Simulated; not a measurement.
# S8Au2P2, PBE: a self-consistent calculation at fixed positions

Program: an electronic-structure code (development build), plane waves with its own PAW datasets. The cell is a crystal's, with a point defect. It was generated, and needn't be a real material. It carries a charge of -1 e.

## Input

Lengths are in Å, energies in eV and positions fractional. Keys for the starting density, mixing and convergence are left out.

```yaml
crystal:
  lattice:
    - [5.758595, -0.012292, -0.006018]
    - [1.250274, 6.736824, -0.027288]
    - [0.319995, 1.562403, 7.75708]
  atoms:
    - { symbol: S, position: [0.423338, 0.250194, 0.365191] }
    - { symbol: S, position: [0.581722, 0.757573, 0.636216] }
    - { symbol: S, position: [0.034954, 0.014909, 0.716529] }
    - { symbol: S, position: [0.955161, 0.968463, 0.295659] }
    - { symbol: S, position: [0.164325, 0.52105, 0.67692] }
    - { symbol: S, position: [0.840845, 0.461607, 0.334897] }
    - { symbol: Au, position: [0.002446, 0.999287, 4.3e-05] }
    - { symbol: Au, position: [0.49611, 0.478986, 0.505035] }
    - { symbol: S, position: [0.729992, 0.292509, 0.987054] }
    - { symbol: P, position: [0.274399, 0.709069, 0.020829] }
    - { symbol: S, position: [0.729628, 0.258173, 0.25318] }
    - { symbol: P, position: [0.267536, 0.767476, 0.762742] }
kpoints:
  mp_grid: { grid: [3, 3, 3], shift: [0.5, 0.5, 0.0] }
magnetization:
  spin_polarized: false
scf:
  occupations: { method: methfessel_paxton, width: 0.0391 }
  lower_state_search: "off"
hamiltonian:
  pseudopotentials: { kind: paw }
  xc: pbe
total_charge: -1
basis:
  ecutwfc: 420
```

## Result

- Free energy: -35016.7503 eV per cell, -2918.0625 eV per atom (its zero depends on the PAW datasets)
- Energy extrapolated to zero smearing: -35016.7502 eV per cell
- Valence electrons: 97
- k-points at the start of the run: 14
- Spin: not polarised

Electrons near each atom are the smooth valence density's integral over a sphere (radii in Å: S 1.32, Au 1.40, P 1.39). The spheres may overlap, only waves up to 11 Å⁻¹ are summed, and the values aren't ionic charges.

| Atom | Electrons |
|---|---|
| S 1 | 5.74 |
| S 2 | 5.47 |
| S 3 | 5.74 |
| S 4 | 5.42 |
| S 5 | 5.48 |
| S 6 | 5.73 |
| Au 7 | 18.33 |
| Au 8 | 18.22 |
| S 9 | 5.50 |
| P 10 | 4.90 |
| S 11 | 6.39 |
| P 12 | 5.87 |

Long-wave Fourier components of the smooth valence density, as the integral over the cell of the density times exp(-iG·r), in electrons:

| h k l | d, Å | Re | Im |
|---|---|---|---|
| 0 0 1 | 7.763 | -4.72 | -0.15 |
| 0 1 0 | 6.612 | -1.74 | -3.91 |
| 1 0 0 | 5.664 | 3.62 | 1.46 |
| 0 1 1 | 5.597 | 17.6 | 1.98 |
| 1 1 0 | 4.734 | 45.6 | 2.30 |
| 0 1 -1 | 4.612 | 42.8 | 1.57 |
| 1 0 1 | 4.583 | 41.6 | 0.19 |
| 1 0 -1 | 4.568 | 18.5 | 0.43 |
| 1 1 1 | 4.323 | 12.0 | -3.71 |
| 1 -1 0 | 3.970 | 21.9 | -2.37 |
| 0 0 2 | 3.882 | 17.0 | 0.27 |
| 1 1 -1 | 3.809 | 6.02 | -1.88 |
| 1 -1 -1 | 3.710 | 1.54 | -0.68 |
| 0 1 2 | 3.672 | 4.45 | -0.92 |

This state isn't known to be the ground state.
